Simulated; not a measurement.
# Sn2Na6Zn, r2SCAN: a self-consistent calculation at fixed positions

Program: an electronic-structure code (development build), plane waves with its own PAW datasets. The cell is a crystal's, with a point defect. It was generated, and needn't be a real material.

## Input

Lengths are in Å, energies in eV and positions fractional. Keys for the starting density, mixing and convergence are left out.

```yaml
crystal:
  lattice:
    - [-0.03538, 5.52473, -0.061343]
    - [4.890709, -2.794935, -0.108104]
    - [1.518907, 0.094924, -9.179384]
  atoms:
    - { symbol: Sn, position: [0.168947, 0.303863, 0.750276] }
    - { symbol: Na, position: [0.85566, 0.702144, 0.251089] }
    - { symbol: Zn, position: [0.006761, 0.055154, 0.996235] }
    - { symbol: Na, position: [0.426747, 0.903283, 0.733236] }
    - { symbol: Na, position: [0.522538, 0.022592, 0.278138] }
    - { symbol: Na, position: [0.303524, 0.577009, 0.060713] }
    - { symbol: Sn, position: [0.71574, 0.431816, 0.938835] }
    - { symbol: Na, position: [0.147946, 0.336205, 0.419538] }
    - { symbol: Na, position: [0.853182, 0.652436, 0.601275] }
kpoints:
  mp_grid: { grid: [4, 4, 2], shift: [0.5, 0.5, 0.0] }
magnetization:
  spin_polarized: false
scf:
  occupations: { method: fermi_dirac }
  lower_state_search: "off"
hamiltonian:
  pseudopotentials: { kind: paw }
  xc: r2scan
basis:
  ecutwfc: 500
```

## Result

- Free energy: -24333.9877 eV per cell, -2703.7764 eV per atom (its zero depends on the PAW datasets)
- Energy extrapolated to zero smearing: -24333.9299 eV per cell
- Valence electrons: 94
- k-points at the start of the run: 16
- Spin: not polarised

Electrons near each atom are the smooth valence density's integral over a sphere (radii in Å: Sn 1.40, Na 1.40, Zn 1.40). The spheres may overlap, only waves up to 11 Å⁻¹ are summed, and the values aren't ionic charges.

| Atom | Electrons |
|---|---|
| Sn 1 | 12.33 |
| Na 2 | 8.35 |
| Zn 3 | 11.24 |
| Na 4 | 8.27 |
| Na 5 | 8.25 |
| Na 6 | 8.32 |
| Sn 7 | 12.14 |
| Na 8 | 8.28 |
| Na 9 | 8.25 |

Long-wave Fourier components of the smooth valence density, as its integral over the cell times exp(-iG·r), in electrons:

| h k l | d, Å | Re | Im |
|---|---|---|---|
| 0 0 1 | 9.131 | 14.8 | 7.56 |
| 1 -1 0 | 4.819 | 8.05 | 2.81 |
| 0 1 0 | 4.785 | -7.63 | -4.61 |
| 1 0 0 | 4.749 | 10.2 | -2.91 |
| 0 1 1 | 4.617 | 7.53 | -8.28 |
| 0 0 2 | 4.565 | -3.39 | 2.91 |
| 1 0 1 | 4.426 | 6.63 | 5.23 |
| 1 -1 -1 | 4.403 | 5.27 | -2.65 |
| 1 -1 1 | 4.133 | 3.20 | 2.38 |
| 1 0 -1 | 4.028 | -6.33 | 1.11 |
| 0 1 -1 | 3.939 | -8.00 | 0.24 |
| 0 1 2 | 3.673 | 4.74 | -5.30 |
| 1 0 2 | 3.498 | 11.5 | 3.72 |
| 1 -1 -2 | 3.448 | 12.5 | 1.67 |

This state isn't known to be the ground state.
